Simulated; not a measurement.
# HfF6Rb2Tl, r2SCAN: a self-consistent calculation at fixed positions

Program: an electronic-structure code (development build), plane waves with its own PAW datasets. The cell is a known structure type with other elements put in, at an estimated volume. It was generated, and needn't be a real material.

## Input

Lengths are in Å, energies in eV and positions fractional. Keys for the starting density, mixing and convergence are left out.

```yaml
crystal:
  lattice:
    - [0.0, 4.67043, 4.67043]
    - [4.67043, 0.0, 4.67043]
    - [4.67043, 4.67043, 0.0]
  atoms:
    - { symbol: Hf, position: [0.0, 0.0, 0.0] }
    - { symbol: F, position: [0.79, 0.21, 0.21] }
    - { symbol: F, position: [0.21, 0.79, 0.21] }
    - { symbol: F, position: [0.21, 0.79, 0.79] }
    - { symbol: F, position: [0.79, 0.21, 0.79] }
    - { symbol: F, position: [0.21, 0.21, 0.79] }
    - { symbol: F, position: [0.79, 0.79, 0.21] }
    - { symbol: Rb, position: [0.25, 0.25, 0.25] }
    - { symbol: Rb, position: [0.75, 0.75, 0.75] }
    - { symbol: Tl, position: [0.5, 0.5, 0.5] }
kpoints:
  mp_grid: { grid: [4, 4, 4], shift: [0.0, 0.0, 0.0] }
magnetization:
  spin_polarized: false
scf:
  occupations: { method: fermi_dirac }
  lower_state_search: "off"
hamiltonian:
  pseudopotentials: { kind: paw }
  xc: r2scan
total_charge: -2
basis:
  ecutwfc: 500
```

## Result

- Free energy: -38599.9730 eV per cell, -3859.9973 eV per atom (its zero depends on the PAW datasets)
- Energy extrapolated to zero smearing: -38599.8839 eV per cell
- Valence electrons: 101
- k-points at the start of the run: 8
- Spin: not polarised

Electrons near each atom are the smooth valence density's integral over a sphere (radii in Å: Hf 1.40, F 0.96, Rb 1.40, Tl 1.40). The spheres may overlap, only waves up to 11 Å⁻¹ are summed, and the values aren't ionic charges.

| Atom | Electrons |
|---|---|
| Hf 1 | 25.01 |
| F 2 | 6.80 |
| F 3 | 6.80 |
| F 4 | 6.80 |
| F 5 | 6.80 |
| F 6 | 6.80 |
| F 7 | 6.80 |
| Rb 8 | 7.51 |
| Rb 9 | 7.51 |
| Tl 10 | 11.38 |

Long-wave Fourier components of the smooth valence density, as its integral over the cell times exp(-iG·r), in electrons:

| h k l | d, Å | Re | Im |
|---|---|---|---|
| 0 0 1 | 5.393 | 21.4 | 0.00 |
| 0 1 0 | 5.393 | 21.4 | 0.00 |
| 1 0 0 | 5.393 | 21.4 | 0.00 |
| 1 1 1 | 5.393 | 21.4 | 0.00 |
| 0 1 1 | 4.670 | 33.2 | 0.00 |
| 1 0 1 | 4.670 | 33.2 | 0.00 |
| 1 1 0 | 4.670 | 33.2 | 0.00 |
| 0 1 -1 | 3.303 | 26.6 | 0.00 |
| 1 0 -1 | 3.303 | 26.6 | 0.00 |
| 1 1 2 | 3.303 | 26.6 | 0.00 |
| 1 -1 0 | 3.303 | 26.6 | 0.00 |
| 1 2 1 | 3.303 | 26.6 | 0.00 |
| 2 1 1 | 3.303 | 26.6 | 0.00 |
| 0 1 2 | 2.816 | 8.27 | 0.00 |

This state isn't known to be the ground state.
